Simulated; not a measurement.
# Ag2Cd4Ga2S8, a composed functional: a self-consistent calculation at fixed positions

Program: an electronic-structure code (development build), plane waves with its own PAW datasets. The cell is strained, with displaced atoms. It was generated, and needn't be a real material.

## Input

Lengths are in Å, energies in eV and positions fractional. Keys for the starting density, mixing and convergence are left out.

```yaml
crystal:
  lattice:
    - [8.321801, 0.041973, -0.079063]
    - [0.035785, 7.007808, -0.138616]
    - [-0.064122, -0.131865, 6.709058]
  atoms:
    - { symbol: Ag, position: [0.018717, 0.363221, 0.456739] }
    - { symbol: Ag, position: [0.52135, 0.619208, 0.996249] }
    - { symbol: Cd, position: [0.251542, 0.829156, 0.507037] }
    - { symbol: Cd, position: [0.220037, 0.214729, 0.013089] }
    - { symbol: Cd, position: [0.76332, 0.846168, 0.537694] }
    - { symbol: Cd, position: [0.737171, 0.175973, 0.987709] }
    - { symbol: Ga, position: [0.505311, 0.349726, 0.523323] }
    - { symbol: Ga, position: [0.987882, 0.670961, 0.97354] }
    - { symbol: S, position: [0.274901, 0.184285, 0.38225] }
    - { symbol: S, position: [0.264559, 0.843986, 0.914892] }
    - { symbol: S, position: [0.744485, 0.166104, 0.379067] }
    - { symbol: S, position: [0.747728, 0.84283, 0.890121] }
    - { symbol: S, position: [0.985886, 0.723587, 0.326915] }
    - { symbol: S, position: [0.484626, 0.346865, 0.845274] }
    - { symbol: S, position: [0.478299, 0.68195, 0.376566] }
    - { symbol: S, position: [0.96165, 0.395683, 0.888605] }
kpoints:
  mp_grid: { grid: [2, 3, 3], shift: [0.0, 0.5, 0.0] }
magnetization:
  spin_polarized: false
scf:
  occupations: { method: fermi_dirac }
  lower_state_search: "off"
hamiltonian:
  pseudopotentials: { kind: paw }
  xc: { exchange: r2scan, correlation: pbe }
basis:
  ecutwfc: 500
```

## Result

- Free energy: -63113.6862 eV per cell, -3944.6054 eV per atom (its zero depends on the PAW datasets)
- Energy extrapolated to zero smearing: -63113.6862 eV per cell
- Valence electrons: 192
- k-points at the start of the run: 10
- Spin: not polarised

Electrons near each atom are the smooth valence density's integral over a sphere (radii in Å: Ag 1.40, Cd 1.40, Ga 1.40, S 1.32). The spheres may overlap, only waves up to 11 Å⁻¹ are summed, and the values aren't ionic charges.

| Atom | Electrons |
|---|---|
| Ag 1 | 17.93 |
| Ag 2 | 18.24 |
| Cd 3 | 18.72 |
| Cd 4 | 18.59 |
| Cd 5 | 18.77 |
| Cd 6 | 18.71 |
| Ga 7 | 11.98 |
| Ga 8 | 12.27 |
| S 9 | 5.38 |
| S 10 | 5.22 |
| S 11 | 5.32 |
| S 12 | 5.50 |
| S 13 | 5.40 |
| S 14 | 5.69 |
| S 15 | 5.39 |
| S 16 | 5.59 |

Long-wave Fourier components of the smooth valence density, as the integral over the cell of the density times exp(-iG·r), in electrons:

| h k l | d, Å | Re | Im |
|---|---|---|---|
| 1 0 0 | 8.320 | 1.65 | 2.37 |
| 0 1 0 | 7.003 | -5.06 | -1.66 |
| 0 0 1 | 6.704 | 2.48 | 2.52 |
| 1 1 0 | 5.383 | -0.37 | 0.85 |
| 1 -1 0 | 5.333 | 6.12 | 8.26 |
| 1 0 -1 | 5.269 | 0.43 | 11.8 |
| 1 0 1 | 5.173 | -14.7 | -0.34 |
| 0 1 -1 | 4.941 | -1.89 | -17.1 |
| 0 1 1 | 4.751 | -13.9 | -14.4 |
| 1 1 -1 | 4.287 | 11.8 | -5.06 |
| 1 -1 1 | 4.210 | 14.0 | 2.44 |
| 2 0 0 | 4.160 | -12.6 | -6.13 |
| 1 -1 -1 | 4.138 | 6.00 | -2.87 |
| 1 1 1 | 4.114 | -3.05 | -0.25 |

This state isn't known to be the ground state.
